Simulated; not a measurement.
# YAs, PBE0: a self-consistent calculation at fixed positions

Program: an electronic-structure code (development build), plane waves with its own PAW datasets. The cell is a known structure type with other elements put in, at an estimated volume. It was generated, and needn't be a real material.

## Input

Lengths are in Å, energies in eV and positions fractional. Keys for the starting density, mixing and convergence are left out.

```yaml
crystal:
  lattice:
    - [0.0, 2.879378, 2.879378]
    - [2.879378, 0.0, 2.879378]
    - [2.879378, 2.879378, 0.0]
  atoms:
    - { symbol: "Y", position: [0.0, 0.0, 0.0] }
    - { symbol: As, position: [0.5, 0.5, 0.5] }
kpoints:
  mp_grid: { grid: [3, 3, 3], shift: [0, 0, 0] }
magnetization:
  spin_polarized: false
scf:
  occupations: { method: fermi_dirac, width: 0.0212 }
hamiltonian:
  pseudopotentials: { kind: paw }
  xc: pbe0
basis:
  ecutwfc: 420
```

## Result

The hybrid ran on the mesh above. Its free energy and density were then corrected to a 5×5×5 mesh, by adding the change that a PBE run showed between the two meshes.

- Free energy: -8711.5003 eV per cell, -4355.7501 eV per atom (its zero depends on the PAW datasets)
- Valence electrons: 26
- k-points at the start of the run: 4
- Spin: not polarised

Electrons near each atom are the smooth valence density's integral over a sphere (radii in Å: Y 1.40, As 1.40). The spheres may overlap, only waves up to 11 Å⁻¹ are summed, and the values aren't ionic charges.

| Atom | Electrons |
|---|---|
| Y 1 | 8.82 |
| As 2 | 14.31 |

Long-wave Fourier components of the smooth valence density, as its integral over the cell times exp(-iG·r), in electrons:

| h k l | d, Å | Re | Im |
|---|---|---|---|
| 0 0 1 | 3.325 | -5.01 | 0.00 |
| 0 1 0 | 3.325 | -5.01 | 0.00 |
| 1 0 0 | 3.325 | -5.01 | 0.00 |
| 1 1 1 | 3.325 | -5.01 | 0.00 |
| 0 1 1 | 2.879 | 14.8 | 0.00 |
| 1 0 1 | 2.879 | 14.8 | 0.00 |
| 1 1 0 | 2.879 | 14.8 | 0.00 |
| 0 1 -1 | 2.036 | 10.2 | 0.00 |
| 1 0 -1 | 2.036 | 10.2 | 0.00 |
| 1 1 2 | 2.036 | 10.2 | 0.00 |
| 1 -1 0 | 2.036 | 10.2 | 0.00 |
| 1 2 1 | 2.036 | 10.2 | 0.00 |
| 2 1 1 | 2.036 | 10.2 | 0.00 |
| 0 1 2 | 1.736 | -3.98 | 0.00 |

This state isn't known to be the ground state.
